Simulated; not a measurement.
# Co4Tb2, PBE: a self-consistent calculation at fixed positions

Program: an electronic-structure code (development build), plane waves with its own PAW datasets. The cell matches entry 1525492 of the Crystallography Open Database, at 1.028 times its volume per atom.

## Input

Lengths are in Å, energies in eV and positions fractional. Keys for the starting density, mixing and convergence are left out.

```yaml
crystal:
  lattice:
    - [2.56821665, 1.48276417, 4.21140102]
    - [-2.56821665, 1.48276417, 4.21140102]
    - [0.0, -2.96551826, 4.21140102]
  atoms:
    - { symbol: Co, position: [0.5, 0.5, 0.0], spin: 3.0 }
    - { symbol: Co, position: [0.0, 0.5, 0.5], spin: 3.0 }
    - { symbol: Co, position: [0.5, 0.0, 0.5], spin: 3.0 }
    - { symbol: Co, position: [0.5, 0.5, 0.5], spin: 3.0 }
    - { symbol: Tb, position: [0.125, 0.125, 0.125], spin: 6.0 }
    - { symbol: Tb, position: [0.875, 0.875, 0.875], spin: 6.0 }
kpoints:
  mp_grid: { grid: [4, 4, 4], shift: [0.5, 0.5, 0.5] }
magnetization:
  spin_polarized: true
scf:
  occupations: { method: fermi_dirac }
hamiltonian:
  pseudopotentials: { kind: paw }
  xc: pbe
basis:
  ecutwfc: 420
```

## Result

- Free energy: -40393.3042 eV per cell, -6732.2174 eV per atom (its zero depends on the PAW datasets)
- Energy extrapolated to zero smearing: -40393.0515 eV per cell
- Valence electrons: 106
- k-points at the start of the run: 32 (the crystal's symmetry wasn't imposed)
- Spin: collinear
- Total spin moment of the cell: about 15.8 μB

Electrons near each atom are the smooth valence density's integral over a sphere (radii in Å: Co 1.39, Tb 1.40). The spheres may overlap, only waves up to 11 Å⁻¹ are summed, and the values aren't ionic charges. The spin moments are the program's own, from other spheres that don't overlap.

| Atom | Electrons | Spin moment, μB |
|---|---|---|
| Co 1 | 16.69 | 1.22 |
| Co 2 | 16.69 | 1.22 |
| Co 3 | 16.69 | 1.22 |
| Co 4 | 16.69 | 1.20 |
| Tb 5 | 16.95 | 5.76 |
| Tb 6 | 16.95 | 5.76 |

Long-wave Fourier components of the smooth valence density, as its integral over the cell times exp(-iG·r), in electrons:

| h k l | d, Å | Re | Im |
|---|---|---|---|
| 1 1 1 | 4.211 | 8.72 | 0.00 |
| 1 0 0 | 4.196 | -8.74 | 0.00 |
| 0 1 0 | 4.196 | -8.74 | 0.00 |
| 0 0 1 | 4.196 | -8.74 | 0.00 |
| 2 1 1 | 2.575 | -20.1 | 0.00 |
| 1 2 1 | 2.575 | -20.1 | 0.00 |
| 1 1 2 | 2.575 | -20.1 | 0.00 |
| 0 1 -1 | 2.568 | 20.1 | 0.00 |
| 1 0 -1 | 2.568 | 20.1 | 0.00 |
| 1 -1 0 | 2.568 | 20.1 | 0.00 |
| 2 2 1 | 2.197 | -32.7 | 0.00 |
| 2 1 2 | 2.197 | -32.7 | 0.00 |
| 1 2 2 | 2.197 | -32.7 | 0.00 |
| 2 1 0 | 2.193 | -32.6 | 0.00 |

This state isn't known to be the ground state. An open f shell has many self-consistent states, and a run often ends in a higher one.
